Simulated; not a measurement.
# BPrPd3, PBE: a self-consistent calculation at fixed positions

Program: an electronic-structure code (development build), plane waves with its own PAW datasets. The cell matches entry 1511296 of the Crystallography Open Database, at 0.964 times its volume per atom.

## Input

Lengths are in Å, energies in eV and positions fractional. Keys for the starting density, mixing and convergence are left out.

```yaml
crystal:
  lattice:
    - [4.1433105, 0.0, 0.0]
    - [0.0, 4.1433105, 0.0]
    - [0.0, 0.0, 4.1433105]
  atoms:
    - { symbol: B, position: [0.5, 0.5, 0.5] }
    - { symbol: Pr, position: [0.0, 0.0, 0.0], spin: -0.09 }
    - { symbol: Pd, position: [0.0, 0.5, 0.5], spin: -4.55 }
    - { symbol: Pd, position: [0.5, 0.0, 0.5], spin: 4.55 }
    - { symbol: Pd, position: [0.5, 0.5, 0.0], spin: 4.55 }
kpoints:
  mp_grid: { grid: [4, 4, 4], shift: [0.5, 0.5, 0.5] }
magnetization:
  spin_polarized: true
scf:
  occupations: { method: gaussian, width: 0.0119 }
hamiltonian:
  pseudopotentials: { kind: paw }
  xc: pbe
basis:
  ecutwfc: 420
```

## Result

- Free energy: -28010.5559 eV per cell, -5602.1112 eV per atom (its zero depends on the PAW datasets)
- Valence electrons: 70
- Spin: collinear
- Total spin moment of the cell: about -2.7 μB

Electrons near each atom are the smooth valence density's integral over a sphere (radii in Å: B 1.15, Pr 1.40, Pd 1.40). The spheres may overlap, only waves up to 11 Å⁻¹ are summed, and the values aren't ionic charges. The spin moments are the program's own, from other spheres that don't overlap.

| Atom | Electrons | Spin moment, μB |
|---|---|---|
| B 1 | 3.48 | -0.08 |
| Pr 2 | 10.65 | -2.11 |
| Pd 3 | 17.73 | -0.07 |
| Pd 4 | 17.73 | -0.07 |
| Pd 5 | 17.73 | -0.07 |

Long-wave Fourier components of the smooth valence density, as its integral over the cell times exp(-iG·r), in electrons:

| h k l | d, Å | Re | Im |
|---|---|---|---|
| 0 0 1 | 4.143 | -8.06 | 0.00 |
| 0 1 0 | 4.143 | -8.06 | 0.00 |
| 1 0 0 | 4.143 | -8.06 | 0.00 |
| 0 1 1 | 2.930 | -4.66 | 0.00 |
| 0 1 -1 | 2.930 | -4.66 | 0.00 |
| 1 0 1 | 2.930 | -4.66 | 0.00 |
| 1 0 -1 | 2.930 | -4.66 | 0.00 |
| 1 1 0 | 2.930 | -4.66 | 0.00 |
| 1 -1 0 | 2.930 | -4.66 | 0.00 |
| 1 1 1 | 2.392 | 31.0 | 0.00 |
| 1 1 -1 | 2.392 | 31.0 | 0.00 |
| 1 -1 1 | 2.392 | 31.0 | 0.00 |
| 1 -1 -1 | 2.392 | 31.0 | 0.00 |
| 0 0 2 | 2.072 | 26.5 | 0.00 |

This state isn't known to be the ground state. An open f shell has many self-consistent states, and a run often ends in a higher one.
